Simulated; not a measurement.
# AsOC2NH8, a composed functional: a self-consistent calculation at fixed positions

Program: an electronic-structure code (development build), plane waves with its own PAW datasets. The system is an isolated atom, molecule or cluster in a periodic box.

## Input

Lengths are in Å, energies in eV and positions fractional. Keys for the starting density, mixing and convergence are left out.

```yaml
crystal:
  lattice:
    - [13.115387, 0.0, 0.0]
    - [0.0, 12.958371, 0.0]
    - [0.0, 0.0, 11.801498]
  atoms:
    - { symbol: As, position: [0.502020794, 0.470630048, 0.56883483] }
    - { symbol: O, position: [0.608932899, 0.486309462, 0.473536021] }
    - { symbol: C, position: [0.455893503, 0.609849757, 0.574568481] }
    - { symbol: "N", position: [0.458002337, 0.66116036, 0.454069188] }
    - { symbol: C, position: [0.409809025, 0.423869815, 0.452837299] }
    - { symbol: H, position: [0.665216904, 0.435661538, 0.49370624] }
    - { symbol: H, position: [0.500613132, 0.656192568, 0.627944711] }
    - { symbol: H, position: [0.378674359, 0.609230497, 0.604606852] }
    - { symbol: H, position: [0.410840687, 0.610996666, 0.410630673] }
    - { symbol: H, position: [0.529155966, 0.652634491, 0.430977127] }
    - { symbol: H, position: [0.427814423, 0.455013992, 0.372055289] }
    - { symbol: H, position: [0.408140784, 0.33883964, 0.447322013] }
    - { symbol: H, position: [0.334783096, 0.443641005, 0.473977232] }
kpoints:
  mp_grid: { grid: [1, 1, 1], shift: [0.0, 0.0, 0.0] }
magnetization:
  spin_polarized: false
scf:
  occupations: { method: fixed }
  lower_state_search: "off"
hamiltonian:
  pseudopotentials: { kind: paw }
  xc: { exchange: r2scan, correlation: pbe }
basis:
  ecutwfc: 500
```

## Result

- Free energy: -6449.4835 eV per cell, -496.1141 eV per atom (its zero depends on the PAW datasets)
- Valence electrons: 42
- k-points at the start of the run: 1
- Spin: not polarised

Electrons near each atom are the smooth valence density's integral over a sphere (radii in Å: As 1.40, O 0.95, C 1.06, N 1.02, H 0.66). The spheres may overlap, only waves up to 11 Å⁻¹ are summed, and the values aren't ionic charges.

| Atom | Electrons |
|---|---|
| As 1 | 14.87 |
| O 2 | 5.86 |
| C 3 | 4.54 |
| N 4 | 5.40 |
| C 5 | 4.60 |
| H 6 | 0.94 |
| H 7 | 0.94 |
| H 8 | 0.91 |
| H 9 | 0.95 |
| H 10 | 1.05 |
| H 11 | 0.91 |
| H 12 | 0.86 |
| H 13 | 0.94 |

Long-wave Fourier components of the smooth valence density, as the integral over the cell of the density times exp(-iG·r), in electrons:

| h k l | d, Å | Re | Im |
|---|---|---|---|
| 1 0 0 | 13.115 | -37.2 | -2.46 |
| 0 1 0 | 12.958 | -35.1 | 2.76 |
| 0 0 1 | 11.802 | -37.5 | 3.45 |
| 1 1 0 | 9.218 | 32.1 | -2.22 |
| 1 -1 0 | 9.218 | 29.7 | 3.84 |
| 1 0 1 | 8.773 | 32.7 | -2.03 |
| 1 0 -1 | 8.773 | 33.4 | 5.73 |
| 0 1 1 | 8.725 | 31.2 | -5.94 |
| 0 1 -1 | 8.725 | 31.5 | 1.45 |
| 1 1 1 | 7.265 | -28.5 | 6.83 |
| 1 1 -1 | 7.265 | -28.6 | -2.51 |
| 1 -1 1 | 7.265 | -26.3 | 0.56 |
| 1 -1 -1 | 7.265 | -26.7 | -6.41 |
| 2 0 0 | 6.558 | 25.7 | 4.51 |

This state isn't known to be the ground state.
